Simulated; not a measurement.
# KLaLiAlF6, r2SCAN: a self-consistent calculation at fixed positions

Program: an electronic-structure code (development build), plane waves with its own PAW datasets. The cell is a crystal's, with a point defect. It was generated, and needn't be a real material.

## Input

Lengths are in Å, energies in eV and positions fractional. Keys for the starting density, mixing and convergence are left out.

```yaml
crystal:
  lattice:
    - [0.008358, 3.994809, 4.006591]
    - [3.896095, 0.080973, 3.933976]
    - [3.938042, 3.964142, 0.039025]
  atoms:
    - { symbol: K, position: [0.232007, 0.252381, 0.271509] }
    - { symbol: La, position: [0.757117, 0.75786, 0.751393] }
    - { symbol: Li, position: [0.494072, 0.52133, 0.503336] }
    - { symbol: Al, position: [0.990976, 0.017348, 0.979613] }
    - { symbol: F, position: [0.754307, 0.241606, 0.247144] }
    - { symbol: F, position: [0.22364, 0.766656, 0.243892] }
    - { symbol: F, position: [0.254221, 0.775754, 0.738733] }
    - { symbol: F, position: [0.749403, 0.232927, 0.782468] }
    - { symbol: F, position: [0.232243, 0.248324, 0.756416] }
    - { symbol: F, position: [0.737657, 0.785771, 0.247107] }
kpoints:
  mp_grid: { grid: [4, 4, 4], shift: [0.5, 0.5, 0.0] }
magnetization:
  spin_polarized: false
scf:
  occupations: { method: fermi_dirac }
  lower_state_search: "off"
hamiltonian:
  pseudopotentials: { kind: paw }
  xc: r2scan
total_charge: -1
basis:
  ecutwfc: 500
```

## Result

- Free energy: -13410.5694 eV per cell, -1341.0569 eV per atom (its zero depends on the PAW datasets)
- Energy extrapolated to zero smearing: -13410.4388 eV per cell
- Valence electrons: 69
- k-points at the start of the run: 32
- Spin: not polarised

Electrons near each atom are the smooth valence density's integral over a sphere (radii in Å: K 1.40, La 1.40, Li 1.40, Al 1.40, F 0.96). The spheres may overlap, only waves up to 11 Å⁻¹ are summed, and the values aren't ionic charges.

| Atom | Electrons |
|---|---|
| K 1 | 8.00 |
| La 2 | 8.56 |
| Li 3 | 3.42 |
| Al 4 | 3.94 |
| F 5 | 6.79 |
| F 6 | 6.79 |
| F 7 | 6.81 |
| F 8 | 6.84 |
| F 9 | 6.80 |
| F 10 | 6.80 |

Long-wave Fourier components of the smooth valence density, as its integral over the cell times exp(-iG·r), in electrons:

| h k l | d, Å | Re | Im |
|---|---|---|---|
| 1 1 1 | 4.591 | 2.16 | 0.13 |
| 1 0 0 | 4.578 | 1.38 | 0.33 |
| 0 0 1 | 4.532 | -0.23 | 0.32 |
| 0 1 0 | 4.468 | 3.39 | 0.13 |
| 1 1 0 | 3.950 | 2.97 | -0.08 |
| 1 0 1 | 3.938 | 3.20 | 1.89 |
| 0 1 1 | 3.913 | 2.92 | -1.32 |
| 2 1 1 | 2.829 | -0.01 | -2.59 |
| 1 1 2 | 2.794 | -0.15 | -1.00 |
| 1 0 -1 | 2.792 | -0.43 | 2.49 |
| 1 2 1 | 2.767 | 0.03 | 1.08 |
| 1 -1 0 | 2.757 | -0.47 | 1.89 |
| 0 1 -1 | 2.750 | -0.12 | -0.73 |
| 2 1 0 | 2.401 | -4.68 | 1.50 |

This state isn't known to be the ground state.
